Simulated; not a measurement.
# CaNb, a composed functional: a self-consistent calculation at fixed positions

Program: an electronic-structure code (development build), plane waves with its own PAW datasets. The cell is a known structure type with other elements put in, at an estimated volume. It was generated, and needn't be a real material.

## Input

Lengths are in Å, energies in eV and positions fractional. Keys for the starting density, mixing and convergence are left out.

```yaml
crystal:
  lattice:
    - [0.0, 2.831425, 2.831425]
    - [2.831425, 0.0, 2.831425]
    - [2.831425, 2.831425, 0.0]
  atoms:
    - { symbol: Ca, position: [0.0, 0.0, 0.0] }
    - { symbol: Nb, position: [0.5, 0.5, 0.5] }
kpoints:
  mp_grid: { grid: [3, 3, 3], shift: [0, 0, 0] }
magnetization:
  spin_polarized: false
scf:
  occupations: { method: fermi_dirac }
hamiltonian:
  pseudopotentials: { kind: paw }
  xc:
    exchange: pbe
    correlation: pbe
    exx: [{ coeff: 0.274, omega: 0.479 }, { coeff: 0.055 }]
basis:
  ecutwfc: 420
```

## Result

The hybrid ran on the mesh above. Its free energy and density were then corrected to a 6×6×6 mesh, by adding the change that a PBE run showed between the two meshes.

- Free energy: -6367.7603 eV per cell, -3183.8802 eV per atom (its zero depends on the PAW datasets)
- Valence electrons: 23
- k-points at the start of the run: 4
- Spin: not polarised

Electrons near each atom are the smooth valence density's integral over a sphere (radii in Å: Ca 1.40, Nb 1.40). The spheres may overlap, only waves up to 11 Å⁻¹ are summed, and the values aren't ionic charges.

| Atom | Electrons |
|---|---|
| Ca 1 | 8.88 |
| Nb 2 | 11.25 |

Long-wave Fourier components of the smooth valence density, as its integral over the cell times exp(-iG·r), in electrons:

| h k l | d, Å | Re | Im |
|---|---|---|---|
| 0 0 1 | 3.269 | -1.33 | 0.00 |
| 0 1 0 | 3.269 | -1.33 | 0.00 |
| 1 0 0 | 3.269 | -1.33 | 0.00 |
| 1 1 1 | 3.269 | -1.33 | 0.00 |
| 0 1 1 | 2.831 | 11.6 | 0.00 |
| 1 0 1 | 2.831 | 11.6 | 0.00 |
| 1 1 0 | 2.831 | 11.6 | 0.00 |
| 1 2 1 | 2.002 | 7.41 | 0.00 |
| 2 1 1 | 2.002 | 7.41 | 0.00 |
| 0 1 -1 | 2.002 | 7.41 | 0.00 |
| 1 0 -1 | 2.002 | 7.41 | 0.00 |
| 1 1 2 | 2.002 | 7.41 | 0.00 |
| 1 -1 0 | 2.002 | 7.41 | 0.00 |
| 0 1 2 | 1.707 | 0.05 | 0.00 |

This state isn't known to be the ground state.
